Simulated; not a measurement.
# I6Y2, Hartree-Fock: a self-consistent calculation at fixed positions

Program: an electronic-structure code (development build), plane waves with its own PAW datasets. The cell is strained, with displaced atoms. It was generated, and needn't be a real material.

## Input

Lengths are in Å, energies in eV and positions fractional. Keys for the starting density, mixing and convergence are left out.

```yaml
crystal:
  lattice:
    - [7.630865, -0.007772, -0.01493]
    - [-3.822163, 6.603552, 0.032096]
    - [-3.831556, 2.230216, 7.126343]
  atoms:
    - { symbol: I, position: [0.092643, 0.603848, 0.266539] }
    - { symbol: I, position: [0.424861, 0.213782, 0.240449] }
    - { symbol: I, position: [0.74202, 0.924756, 0.257546] }
    - { symbol: I, position: [0.965892, 0.413456, 0.76452] }
    - { symbol: I, position: [0.610187, 0.76892, 0.789689] }
    - { symbol: I, position: [0.266529, 0.054307, 0.765294] }
    - { symbol: "Y", position: [0.149472, 0.811307, 0.481309] }
    - { symbol: "Y", position: [0.835938, 0.131211, 0.545198] }
kpoints:
  mp_grid: { grid: [2, 2, 2], shift: [0, 0, 0] }
magnetization:
  spin_polarized: false
scf:
  occupations: { method: fermi_dirac }
hamiltonian:
  pseudopotentials: { kind: paw }
  xc: hf
basis:
  ecutwfc: 420
```

## Result

The hybrid ran on the mesh above. Its free energy and density were then corrected to a 3×3×3 mesh, by adding the change that a PBE run showed between the two meshes.

- Free energy: -52326.7560 eV per cell, -6540.8445 eV per atom (its zero depends on the PAW datasets)
- Valence electrons: 124
- k-points at the start of the run: 8
- Spin: not polarised

Electrons near each atom are the smooth valence density's integral over a sphere (radii in Å: I 1.40, Y 1.40). The spheres may overlap, only waves up to 11 Å⁻¹ are summed, and the values aren't ionic charges.

| Atom | Electrons |
|---|---|
| I 1 | 15.21 |
| I 2 | 15.15 |
| I 3 | 15.14 |
| I 4 | 15.18 |
| I 5 | 15.17 |
| I 6 | 15.13 |
| Y 7 | 8.58 |
| Y 8 | 8.52 |

Long-wave Fourier components of the smooth valence density, as the integral over the cell of the density times exp(-iG·r), in electrons:

| h k l | d, Å | Re | Im |
|---|---|---|---|
| 0 0 1 | 7.111 | -12.4 | 0.99 |
| 1 -1 -1 | 6.328 | 16.8 | -2.14 |
| 1 0 0 | 6.306 | 9.37 | -1.82 |
| 0 1 0 | 6.292 | 16.9 | 5.07 |
| 0 1 1 | 5.631 | -4.75 | -2.04 |
| 1 0 -1 | 5.612 | -11.8 | -3.21 |
| 1 -1 0 | 5.602 | -13.9 | 1.72 |
| 1 -1 -2 | 4.165 | 2.86 | 0.80 |
| 1 0 1 | 4.149 | -10.7 | 4.15 |
| 0 1 -1 | 4.133 | -7.46 | -0.65 |
| 2 -1 -1 | 3.815 | -14.3 | 4.12 |
| 1 -2 -1 | 3.815 | -24.5 | -1.65 |
| 1 1 0 | 3.808 | -28.1 | 6.55 |
| 0 1 2 | 3.595 | -11.3 | -1.55 |

This state isn't known to be the ground state.
